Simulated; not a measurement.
# Rh4Pr2, PBE: a self-consistent calculation at fixed positions

Program: an electronic-structure code (development build), plane waves with its own PAW datasets. The cell is disordered. It was generated, and needn't be a real material.

## Input

Lengths are in Å, energies in eV and positions fractional. Keys for the starting density, mixing and convergence are left out.

```yaml
crystal:
  lattice:
    - [5.682151, -0.538266, 0.901984]
    - [-0.416319, 3.88618, 0.332606]
    - [-0.782299, -0.393212, 5.093047]
  atoms:
    - { symbol: Rh, position: [0.887891, 0.439145, 0.982273] }
    - { symbol: Rh, position: [0.674856, 0.871966, 0.134413] }
    - { symbol: Rh, position: [0.388478, 0.703928, 0.487894] }
    - { symbol: Rh, position: [0.583544, 0.251668, 0.666016] }
    - { symbol: Pr, position: [0.994316, 0.980548, 0.61562] }
    - { symbol: Pr, position: [0.294188, 0.204528, 0.110607] }
kpoints:
  mp_grid: { grid: [3, 5, 4], shift: [0.0, 0.0, 0.0] }
magnetization:
  spin_polarized: false
scf:
  occupations: { method: fermi_dirac }
  lower_state_search: "off"
hamiltonian:
  pseudopotentials: { kind: paw }
  xc: pbe
basis:
  ecutwfc: 420
```

## Result

- Free energy: -39480.7445 eV per cell, -6580.1241 eV per atom (its zero depends on the PAW datasets)
- Energy extrapolated to zero smearing: -39480.4314 eV per cell
- Valence electrons: 94
- k-points at the start of the run: 31
- Spin: not polarised

Electrons near each atom are the smooth valence density's integral over a sphere (radii in Å: Rh 1.40, Pr 1.40). The spheres may overlap, only waves up to 11 Å⁻¹ are summed, and the values aren't ionic charges.

| Atom | Electrons |
|---|---|
| Rh 1 | 16.59 |
| Rh 2 | 16.48 |
| Rh 3 | 16.55 |
| Rh 4 | 16.49 |
| Pr 5 | 10.65 |
| Pr 6 | 10.70 |

Long-wave Fourier components of the smooth valence density, as its integral over the cell times exp(-iG·r), in electrons:

| h k l | d, Å | Re | Im |
|---|---|---|---|
| 1 0 0 | 5.680 | -12.4 | 11.4 |
| 0 0 1 | 5.165 | 2.47 | 2.41 |
| 0 1 0 | 3.855 | 2.87 | -2.44 |
| 1 0 1 | 3.854 | 10.4 | 17.9 |
| 1 0 -1 | 3.790 | 17.1 | 11.9 |
| 1 -1 0 | 3.502 | -5.70 | 3.91 |
| 0 1 1 | 3.130 | 7.71 | -12.7 |
| 0 1 -1 | 3.050 | -17.4 | -4.61 |
| 1 1 0 | 2.948 | -0.91 | -2.14 |
| 1 -1 -1 | 2.918 | -16.1 | 3.65 |
| 1 -1 1 | 2.880 | 13.4 | -10.5 |
| 2 0 0 | 2.840 | 3.23 | 6.05 |
| 1 1 1 | 2.593 | -31.9 | 9.44 |
| 0 0 2 | 2.583 | 13.8 | -22.3 |

This state isn't known to be the ground state.
